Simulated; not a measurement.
# Ir2Nb2, a composed functional: a self-consistent calculation at fixed positions

Program: an electronic-structure code (development build), plane waves with its own PAW datasets. The cell matches entry 1538113 of the Crystallography Open Database, at 0.974 times its volume per atom.

## Input

Lengths are in Å, energies in eV and positions fractional. Keys for the starting density, mixing and convergence are left out.

```yaml
crystal:
  lattice:
    - [3.99509725, 0.0, 0.0]
    - [0.0, 3.99509725, 0.0]
    - [0.0, 0.0, 3.82661138]
  atoms:
    - { symbol: Ir, position: [0.5, 0.5, 0.0] }
    - { symbol: Ir, position: [0.0, 0.0, 0.0] }
    - { symbol: Nb, position: [0.0, 0.5, 0.5] }
    - { symbol: Nb, position: [0.5, 0.0, 0.5] }
kpoints:
  mp_grid: { grid: [5, 5, 5], shift: [0.5, 0.5, 0.5] }
magnetization:
  spin_polarized: false
scf:
  occupations: { method: fermi_dirac, width: 0.0526 }
  lower_state_search: "off"
hamiltonian:
  pseudopotentials: { kind: paw }
  xc: { exchange: rpbe, correlation: none }
basis:
  ecutwfc: 420
```

## Result

- Free energy: -32643.1816 eV per cell, -8160.7954 eV per atom (its zero depends on the PAW datasets)
- Energy extrapolated to zero smearing: -32643.1633 eV per cell
- Valence electrons: 60
- k-points at the start of the run: 18
- Spin: not polarised

Electrons near each atom are the smooth valence density's integral over a sphere (radii in Å: Ir 1.40, Nb 1.40). The spheres may overlap, only waves up to 11 Å⁻¹ are summed, and the values aren't ionic charges.

| Atom | Electrons |
|---|---|
| Ir 1 | 16.28 |
| Ir 2 | 16.28 |
| Nb 3 | 11.67 |
| Nb 4 | 11.67 |

Long-wave Fourier components of the smooth valence density, as its integral over the cell times exp(-iG·r), in electrons:

| h k l | d, Å | Re | Im |
|---|---|---|---|
| 0 0 1 | 3.827 | 7.11 | 0.00 |
| 1 1 0 | 2.825 | 6.07 | 0.00 |
| 1 -1 0 | 2.825 | 6.07 | 0.00 |
| 1 1 1 | 2.273 | 23.3 | 0.00 |
| 1 1 -1 | 2.273 | 23.3 | 0.00 |
| 1 -1 1 | 2.273 | 23.3 | 0.00 |
| 1 -1 -1 | 2.273 | 23.3 | 0.00 |
| 0 2 0 | 1.998 | 18.6 | 0.00 |
| 2 0 0 | 1.998 | 18.6 | 0.00 |
| 0 0 2 | 1.913 | 17.1 | 0.00 |
| 0 2 1 | 1.771 | 3.14 | 0.00 |
| 0 2 -1 | 1.771 | 3.14 | 0.00 |
| 2 0 1 | 1.771 | 3.14 | 0.00 |
| 2 0 -1 | 1.771 | 3.14 | 0.00 |

This state isn't known to be the ground state.
